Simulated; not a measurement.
# ZnLu, r2SCAN: a self-consistent calculation at fixed positions

Program: an electronic-structure code (development build), plane waves with its own PAW datasets. The cell is a known structure type with other elements put in, then strained and with its atoms displaced. It was generated, and needn't be a real material.

## Input

Lengths are in Å, energies in eV and positions fractional. Keys for the starting density, mixing and convergence are left out.

```yaml
crystal:
  lattice:
    - [3.344662, 0.037161, -0.000449]
    - [0.037161, 3.360941, 0.01665]
    - [-0.000449, 0.01665, 3.333648]
  atoms:
    - { symbol: Zn, position: [0.006834, 0.984106, 0.996066] }
    - { symbol: Lu, position: [0.502543, 0.523, 0.469813] }
kpoints:
  mp_grid: { grid: [5, 5, 5], shift: [0.5, 0.0, 0.5] }
magnetization:
  spin_polarized: false
scf:
  occupations: { method: fermi_dirac }
  lower_state_search: "off"
hamiltonian:
  pseudopotentials: { kind: paw }
  xc: r2scan
basis:
  ecutwfc: 500
```

## Result

- Free energy: -18070.0077 eV per cell, -9035.0038 eV per atom (its zero depends on the PAW datasets)
- Energy extrapolated to zero smearing: -18069.9888 eV per cell
- Valence electrons: 37
- k-points at the start of the run: 63
- Spin: not polarised

Electrons near each atom are the smooth valence density's integral over a sphere (radii in Å: Zn 1.40, Lu 1.40). The spheres may overlap, only waves up to 11 Å⁻¹ are summed, and the values aren't ionic charges.

| Atom | Electrons |
|---|---|
| Zn 1 | 11.52 |
| Lu 2 | 22.97 |

Long-wave Fourier components of the smooth valence density, as its integral over the cell times exp(-iG·r), in electrons:

| h k l | d, Å | Re | Im |
|---|---|---|---|
| 0 1 0 | 3.360 | -9.09 | 3.55 |
| 1 0 0 | 3.344 | -9.23 | -0.10 |
| 0 0 1 | 3.333 | -8.89 | -3.22 |
| 1 1 0 | 2.397 | 21.8 | -1.93 |
| 0 1 1 | 2.378 | 21.8 | 1.57 |
| 1 0 -1 | 2.361 | 21.5 | -3.46 |
| 1 0 1 | 2.360 | 21.6 | 2.38 |
| 0 1 -1 | 2.355 | 20.9 | -4.21 |
| 1 -1 0 | 2.344 | 21.5 | 0.82 |
| 1 1 1 | 1.952 | -6.20 | 0.14 |
| 1 1 -1 | 1.940 | -5.39 | 4.40 |
| 1 -1 -1 | 1.924 | -6.13 | -0.27 |
| 1 -1 1 | 1.911 | -5.45 | -4.48 |
| 0 2 0 | 1.680 | 15.1 | -1.82 |

This state isn't known to be the ground state.
